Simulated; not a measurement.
# Co4B8W7, PBE: a self-consistent calculation at fixed positions

Program: an electronic-structure code (development build), plane waves with its own PAW datasets. The cell is a crystal's, with a point defect. It was generated, and needn't be a real material.

## Input

Lengths are in Å, energies in eV and positions fractional. Keys for the starting density, mixing and convergence are left out.

```yaml
crystal:
  lattice:
    - [5.750808, -0.181819, -0.13382]
    - [-0.181819, 5.620368, -0.008936]
    - [-0.14617, -0.009761, 6.227723]
  atoms:
    - { symbol: Co, position: [0.006006, 0.003006, 0.017037] }
    - { symbol: Co, position: [0.003159, 0.026558, 0.490208] }
    - { symbol: Co, position: [0.485843, 0.484271, 0.999985] }
    - { symbol: Co, position: [0.50325, 0.518943, 0.492901] }
    - { symbol: B, position: [0.377402, 0.896849, 0.991278] }
    - { symbol: B, position: [0.394761, 0.903273, 0.520334] }
    - { symbol: B, position: [0.125962, 0.37172, 0.999695] }
    - { symbol: B, position: [0.105208, 0.38852, 0.503773] }
    - { symbol: B, position: [0.599841, 0.108728, 0.986229] }
    - { symbol: B, position: [0.607571, 0.116088, 0.484989] }
    - { symbol: B, position: [0.877196, 0.619269, 0.000752] }
    - { symbol: B, position: [0.857384, 0.584806, 0.492609] }
    - { symbol: W, position: [0.190247, 0.684835, 0.76641] }
    - { symbol: W, position: [0.308629, 0.16778, 0.248863] }
    - { symbol: W, position: [0.30842, 0.178286, 0.741439] }
    - { symbol: W, position: [0.784951, 0.323358, 0.274652] }
    - { symbol: W, position: [0.831267, 0.319591, 0.744054] }
    - { symbol: W, position: [0.667344, 0.789333, 0.268204] }
    - { symbol: W, position: [0.688854, 0.815448, 0.730147] }
kpoints:
  mp_grid: { grid: [3, 3, 3], shift: [0.0, 0.0, 0.0] }
magnetization:
  spin_polarized: false
scf:
  occupations: { method: fermi_dirac }
  lower_state_search: "off"
hamiltonian:
  pseudopotentials: { kind: paw }
  xc: pbe
basis:
  ecutwfc: 420
```

## Result

- Free energy: -94445.7859 eV per cell, -4970.8308 eV per atom (its zero depends on the PAW datasets)
- Energy extrapolated to zero smearing: -94445.5616 eV per cell
- Valence electrons: 190
- k-points at the start of the run: 14
- Spin: not polarised

Electrons near each atom are the smooth valence density's integral over a sphere (radii in Å: Co 1.39, B 1.15, W 1.40). The spheres may overlap, only waves up to 11 Å⁻¹ are summed, and the values aren't ionic charges.

| Atom | Electrons |
|---|---|
| Co 1 | 17.32 |
| Co 2 | 17.50 |
| Co 3 | 17.44 |
| Co 4 | 17.72 |
| B 5 | 3.42 |
| B 6 | 3.49 |
| B 7 | 3.18 |
| B 8 | 3.27 |
| B 9 | 3.33 |
| B 10 | 3.68 |
| B 11 | 3.03 |
| B 12 | 3.65 |
| W 13 | 12.92 |
| W 14 | 12.92 |
| W 15 | 13.04 |
| W 16 | 13.18 |
| W 17 | 12.99 |
| W 18 | 12.89 |
| W 19 | 12.90 |

Long-wave Fourier components of the smooth valence density, as its integral over the cell times exp(-iG·r), in electrons:

| h k l | d, Å | Re | Im |
|---|---|---|---|
| 0 0 1 | 6.223 | -4.51 | 8.87 |
| 1 0 0 | 5.737 | -6.52 | 7.89 |
| 0 1 0 | 5.612 | 3.66 | -12.0 |
| 1 0 -1 | 4.320 | -8.86 | -12.6 |
| 0 1 -1 | 4.179 | 8.17 | 4.32 |
| 0 1 1 | 4.156 | -8.13 | -3.98 |
| 1 -1 0 | 4.147 | 46.2 | 0.23 |
| 1 0 1 | 4.123 | 10.7 | -1.65 |
| 1 1 0 | 3.889 | 29.2 | -14.9 |
| 1 -1 -1 | 3.499 | 3.30 | 7.07 |
| 1 -1 1 | 3.404 | -3.68 | -16.0 |
| 1 1 -1 | 3.352 | 8.96 | 7.53 |
| 1 1 1 | 3.247 | -5.06 | 9.31 |
| 0 0 2 | 3.111 | 10.1 | 2.75 |

This state isn't known to be the ground state.
